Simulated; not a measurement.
# H2Se4Y3, a composed functional: a self-consistent calculation at fixed positions

Program: an electronic-structure code (development build), plane waves with its own PAW datasets. The cell is a stack of two films. It was generated, and needn't be a real material.

## Input

Lengths are in Å, energies in eV and positions fractional. Keys for the starting density, mixing and convergence are left out.

```yaml
crystal:
  lattice:
    - [4.068498, 0.052913, -0.030504]
    - [1.988425, -3.657283, -0.026618]
    - [-0.101409, 0.043629, 13.151031]
  atoms:
    - { symbol: H, position: [0.73705, 0.334215, 0.198196] }
    - { symbol: H, position: [0.098391, 0.639703, 0.077099] }
    - { symbol: Se, position: [0.438521, 0.989961, 0.136943] }
    - { symbol: Se, position: [0.286208, 0.922031, 0.34611] }
    - { symbol: Se, position: [0.547787, 0.275024, 0.598291] }
    - { symbol: Se, position: [0.910109, 0.553432, 0.824258] }
    - { symbol: "Y", position: [0.973769, 0.583747, 0.459211] }
    - { symbol: "Y", position: [0.246583, 0.963696, 0.687423] }
    - { symbol: "Y", position: [0.571439, 0.262675, 0.929079] }
kpoints:
  mp_grid: { grid: [5, 5, 2], shift: [0.0, 0.0, 0.5] }
magnetization:
  spin_polarized: false
scf:
  occupations: { method: fermi_dirac }
  lower_state_search: "off"
hamiltonian:
  pseudopotentials: { kind: paw }
  xc: { exchange: r2scan, correlation: pbesol }
basis:
  ecutwfc: 500
```

## Result

- Free energy: -33575.3782 eV per cell, -3730.5976 eV per atom (its zero depends on the PAW datasets)
- Energy extrapolated to zero smearing: -33575.3130 eV per cell
- Valence electrons: 99
- k-points at the start of the run: 25
- Spin: not polarised

Electrons near each atom are the smooth valence density's integral over a sphere (radii in Å: H 0.66, Se 1.40, Y 1.40). The spheres may overlap, only waves up to 11 Å⁻¹ are summed, and the values aren't ionic charges.

| Atom | Electrons |
|---|---|
| H 1 | 0.44 |
| H 2 | 0.49 |
| Se 3 | 14.68 |
| Se 4 | 15.11 |
| Se 5 | 15.45 |
| Se 6 | 15.34 |
| Y 7 | 8.82 |
| Y 8 | 9.06 |
| Y 9 | 8.82 |

Long-wave Fourier components of the smooth valence density, as its integral over the cell times exp(-iG·r), in electrons:

| h k l | d, Å | Re | Im |
|---|---|---|---|
| 0 0 1 | 13.150 | -7.88 | 8.30 |
| 0 0 2 | 6.575 | -4.41 | 0.89 |
| 0 0 3 | 4.383 | -4.94 | -1.03 |
| 0 1 0 | 3.683 | 8.91 | -3.31 |
| 1 0 0 | 3.599 | -14.0 | -8.71 |
| 0 1 -1 | 3.553 | -10.5 | 21.8 |
| 0 1 1 | 3.540 | 10.4 | -21.7 |
| 1 1 0 | 3.523 | -14.6 | -6.74 |
| 1 0 -1 | 3.481 | 13.5 | -1.57 |
| 1 0 1 | 3.463 | -17.4 | 16.2 |
| 1 1 -1 | 3.417 | 2.72 | -2.92 |
| 1 1 1 | 3.389 | -23.6 | 0.42 |
| 0 0 4 | 3.287 | -30.5 | -6.26 |
| 0 1 -2 | 3.222 | 6.37 | 5.72 |

This state isn't known to be the ground state.
